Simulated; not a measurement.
# Cs2Cl6Hg, r2SCAN: a self-consistent calculation at fixed positions

Program: an electronic-structure code (development build), plane waves with its own PAW datasets. The cell is a crystal's, with a point defect. It was generated, and needn't be a real material.

## Input

Lengths are in Å, energies in eV and positions fractional. Keys for the starting density, mixing and convergence are left out.

```yaml
crystal:
  lattice:
    - [0.038273, 5.105442, 5.297757]
    - [5.230879, 0.024343, 5.311686]
    - [5.223522, 5.112014, 0.031701]
  atoms:
    - { symbol: Cs, position: [0.279854, 0.262819, 0.230339] }
    - { symbol: Cs, position: [0.779386, 0.744046, 0.755323] }
    - { symbol: Cl, position: [0.719486, 0.257123, 0.255461] }
    - { symbol: Cl, position: [0.180071, 0.762354, 0.270387] }
    - { symbol: Cl, position: [0.219672, 0.763722, 0.722524] }
    - { symbol: Cl, position: [0.769923, 0.220913, 0.790692] }
    - { symbol: Cl, position: [0.211597, 0.21765, 0.821651] }
    - { symbol: Cl, position: [0.767079, 0.776354, 0.247723] }
    - { symbol: Hg, position: [0.036945, 0.023868, 0.960937] }
kpoints:
  mp_grid: { grid: [3, 3, 3], shift: [0.5, 0.0, 0.5] }
magnetization:
  spin_polarized: false
scf:
  occupations: { method: gaussian, width: 0.1979 }
  lower_state_search: "off"
hamiltonian:
  pseudopotentials: { kind: paw }
  xc: r2scan
basis:
  ecutwfc: 500
```

## Result

- Free energy: -31709.0369 eV per cell, -3523.2263 eV per atom (its zero depends on the PAW datasets)
- Energy extrapolated to zero smearing: -31708.9786 eV per cell
- Valence electrons: 80
- k-points at the start of the run: 14
- Spin: not polarised

Electrons near each atom are the smooth valence density's integral over a sphere (radii in Å: Cs 1.40, Cl 1.28, Hg 1.40). The spheres may overlap, only waves up to 11 Å⁻¹ are summed, and the values aren't ionic charges.

| Atom | Electrons |
|---|---|
| Cs 1 | 6.69 |
| Cs 2 | 6.69 |
| Cl 3 | 6.15 |
| Cl 4 | 6.18 |
| Cl 5 | 6.18 |
| Cl 6 | 6.26 |
| Cl 7 | 6.66 |
| Cl 8 | 6.09 |
| Hg 9 | 19.09 |

Long-wave Fourier components of the smooth valence density, as its integral over the cell times exp(-iG·r), in electrons:

| h k l | d, Å | Re | Im |
|---|---|---|---|
| 1 1 1 | 6.036 | 20.0 | -2.61 |
| 0 1 0 | 5.998 | 20.3 | -2.39 |
| 0 0 1 | 5.988 | 19.9 | 3.29 |
| 1 0 0 | 5.977 | 22.1 | -3.19 |
| 1 1 0 | 5.289 | 15.4 | -0.92 |
| 0 1 1 | 5.208 | 15.2 | -2.48 |
| 1 0 1 | 5.096 | 16.2 | 3.45 |
| 1 2 1 | 3.727 | 13.5 | -5.25 |
| 1 0 -1 | 3.695 | 12.2 | -8.99 |
| 2 1 1 | 3.676 | 13.3 | -5.43 |
| 0 1 -1 | 3.664 | 13.9 | -11.2 |
| 1 1 2 | 3.653 | 13.7 | -3.22 |
| 1 -1 0 | 3.632 | 14.3 | -5.17 |
| 2 2 1 | 3.186 | 9.57 | -5.65 |

This state isn't known to be the ground state.
